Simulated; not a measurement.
# Al4Cu2Mg2, r2SCAN: a self-consistent calculation at fixed positions

Program: an electronic-structure code (development build), plane waves with its own PAW datasets. The cell is strained, with displaced atoms. It was generated, and needn't be a real material.

## Input

Lengths are in Å, energies in eV and positions fractional. Keys for the starting density, mixing and convergence are left out.

```yaml
crystal:
  lattice:
    - [4.0465, -0.003531, -0.007892]
    - [2.027327, -4.656109, -0.006142]
    - [0.014013, -0.003378, -7.163137]
  atoms:
    - { symbol: Al, position: [0.317007, 0.307523, 0.980365] }
    - { symbol: Al, position: [0.596152, 0.626381, 0.40525] }
    - { symbol: Al, position: [0.729151, 0.660996, 0.099158] }
    - { symbol: Al, position: [0.368537, 0.232739, 0.551764] }
    - { symbol: Cu, position: [0.799931, 0.454562, 0.68017] }
    - { symbol: Cu, position: [0.23806, 0.537168, 0.252613] }
    - { symbol: Mg, position: [0.073464, 0.887083, 0.74298] }
    - { symbol: Mg, position: [0.964544, 0.076625, 0.291996] }
kpoints:
  mp_grid: { grid: [5, 4, 3], shift: [0.5, 0.0, 0.5] }
magnetization:
  spin_polarized: false
scf:
  occupations: { method: gaussian, width: 0.0886 }
  lower_state_search: "off"
hamiltonian:
  pseudopotentials: { kind: paw }
  xc: r2scan
basis:
  ecutwfc: 500
```

## Result

- Free energy: -19274.7633 eV per cell, -2409.3454 eV per atom (its zero depends on the PAW datasets)
- Energy extrapolated to zero smearing: -19274.7595 eV per cell
- Valence electrons: 70
- k-points at the start of the run: 31
- Spin: not polarised

Electrons near each atom are the smooth valence density's integral over a sphere (radii in Å: Al 1.40, Cu 1.40, Mg 1.40). The spheres may overlap, only waves up to 11 Å⁻¹ are summed, and the values aren't ionic charges.

| Atom | Electrons |
|---|---|
| Al 1 | 2.09 |
| Al 2 | 2.94 |
| Al 3 | 2.44 |
| Al 4 | 2.22 |
| Cu 5 | 18.78 |
| Cu 6 | 19.33 |
| Mg 7 | 8.83 |
| Mg 8 | 9.00 |

Long-wave Fourier components of the smooth valence density, as the integral over the cell of the density times exp(-iG·r), in electrons:

| h k l | d, Å | Re | Im |
|---|---|---|---|
| 0 0 1 | 7.163 | -10.7 | -3.01 |
| 0 1 0 | 4.654 | -21.2 | 0.20 |
| 0 1 1 | 3.905 | 5.18 | 4.48 |
| 0 1 -1 | 3.901 | 3.64 | 0.98 |
| 1 1 0 | 3.713 | 14.9 | -0.67 |
| 1 0 0 | 3.709 | 18.5 | -2.52 |
| 0 0 2 | 3.582 | -37.6 | -8.78 |
| 1 1 1 | 3.302 | 21.7 | 4.45 |
| 1 0 1 | 3.298 | -26.1 | -3.10 |
| 1 1 -1 | 3.291 | -26.9 | 9.53 |
| 1 0 -1 | 3.289 | 18.9 | -9.09 |
| 0 1 2 | 2.840 | 10.5 | 9.67 |
| 0 1 -2 | 2.837 | 13.0 | -15.5 |
| 1 1 2 | 2.583 | -23.7 | -1.46 |

This state isn't known to be the ground state.
